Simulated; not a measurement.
# Ru8Ge8Lu8, a composed functional: a self-consistent calculation at fixed positions

Program: an electronic-structure code (development build), plane waves with its own PAW datasets. The cell is a slab in vacuum. It was generated, and needn't be a real material.

## Input

Lengths are in Å, energies in eV and positions fractional. Keys for the starting density, mixing and convergence are left out.

```yaml
crystal:
  lattice:
    - [7.014037, 0.0, 0.0]
    - [0.014052, 4.22294, 0.0]
    - [0.0, 0.0, 30.5213736]
  atoms:
    - { symbol: Ru, position: [0.169622, 0.249989, 0.27849336] }
    - { symbol: Ru, position: [0.117223, 0.278583, 0.51405779] }
    - { symbol: Ru, position: [0.310283, 0.722795, 0.39529765] }
    - { symbol: Ru, position: [0.274831, 0.731348, 0.62927721] }
    - { symbol: Ru, position: [0.632748, 0.241922, 0.36564725] }
    - { symbol: Ru, position: [0.598381, 0.286077, 0.60781203] }
    - { symbol: Ru, position: [0.795754, 0.720865, 0.48457288] }
    - { symbol: Ru, position: [0.772367, 0.773226, 0.72150664] }
    - { symbol: Ge, position: [0.806614, 0.233147, 0.29023699] }
    - { symbol: Ge, position: [0.752361, 0.272709, 0.52259706] }
    - { symbol: Ge, position: [0.6937, 0.758655, 0.40817968] }
    - { symbol: Ge, position: [0.658438, 0.815065, 0.6490775] }
    - { symbol: Ge, position: [0.294756, 0.251322, 0.35771297] }
    - { symbol: Ge, position: [0.226391, 0.22003, 0.59680964] }
    - { symbol: Ge, position: [0.158425, 0.776946, 0.47000824] }
    - { symbol: Ge, position: [0.148515, 0.768198, 0.7119113] }
    - { symbol: Lu, position: [0.462176, 0.275706, 0.45892272] }
    - { symbol: Lu, position: [0.405965, 0.300928, 0.69043534] }
    - { symbol: Lu, position: [0.997134, 0.764239, 0.32878997] }
    - { symbol: Lu, position: [0.96512, 0.758664, 0.57927234] }
    - { symbol: Lu, position: [0.953258, 0.288162, 0.4348682] }
    - { symbol: Lu, position: [0.914163, 0.31813, 0.66444804] }
    - { symbol: Lu, position: [0.503144, 0.74274, 0.31098711] }
    - { symbol: Lu, position: [0.453846, 0.790721, 0.55155548] }
kpoints:
  mp_grid: { grid: [3, 4, 1], shift: [0.5, 0.0, 0.0] }
magnetization:
  spin_polarized: false
scf:
  occupations: { method: fermi_dirac, width: 0.011 }
  lower_state_search: "off"
hamiltonian:
  pseudopotentials: { kind: paw }
  xc: { exchange: r2scan, correlation: pbe }
efield:
  axis: 3
  dipole_correction: true
  amplitude: 0.188
basis:
  ecutwfc: 500
```

## Result

- Free energy: -199477.7000 eV per cell, -8311.5708 eV per atom (its zero depends on the PAW datasets)
- Energy extrapolated to zero smearing: -199477.6963 eV per cell
- Valence electrons: 440
- k-points at the start of the run: 7
- Spin: not polarised

Electrons near each atom are the smooth valence density's integral over a sphere (radii in Å: Ru 1.40, Ge 1.40, Lu 1.40). The spheres may overlap, only waves up to 11 Å⁻¹ are summed, and the values aren't ionic charges.

| Atom | Electrons |
|---|---|
| Ru 1 | 15.04 |
| Ru 2 | 15.36 |
| Ru 3 | 15.38 |
| Ru 4 | 15.53 |
| Ru 5 | 15.37 |
| Ru 6 | 15.33 |
| Ru 7 | 15.52 |
| Ru 8 | 15.05 |
| Ge 9 | 13.07 |
| Ge 10 | 13.46 |
| Ge 11 | 13.35 |
| Ge 12 | 13.47 |
| Ge 13 | 13.54 |
| Ge 14 | 13.58 |
| Ge 15 | 13.39 |
| Ge 16 | 12.96 |
| Lu 17 | 22.90 |
| Lu 18 | 22.90 |
| Lu 19 | 22.94 |
| Lu 20 | 23.00 |
| Lu 21 | 23.10 |
| Lu 22 | 22.99 |
| Lu 23 | 22.89 |
| Lu 24 | 22.97 |

Long-wave Fourier components of the smooth valence density, as its integral over the cell times exp(-iG·r), in electrons:

| h k l | d, Å | Re | Im |
|---|---|---|---|
| 0 0 1 | 30.521 | -294 | 2.96 |
| 0 0 2 | 15.261 | 21.4 | -4.59 |
| 0 0 3 | 10.174 | 98.8 | 3.41 |
| 0 0 4 | 7.630 | -24.2 | 1.99 |
| 1 0 0 | 7.014 | 1.97 | -1.69 |
| 1 0 1 | 6.836 | -1.66 | 1.17 |
| 1 0 -1 | 6.836 | 3.06 | 0.04 |
| 1 0 2 | 6.373 | -3.33 | -1.71 |
| 1 0 -2 | 6.373 | 2.78 | 5.15 |
| 0 0 5 | 6.104 | -60.2 | -11.3 |
| 1 0 3 | 5.775 | -1.69 | 0.53 |
| 1 0 -3 | 5.775 | -19.3 | -8.00 |
| 1 0 4 | 5.164 | 11.3 | 7.02 |
| 1 0 -4 | 5.164 | 26.2 | 3.39 |

This state isn't known to be the ground state.
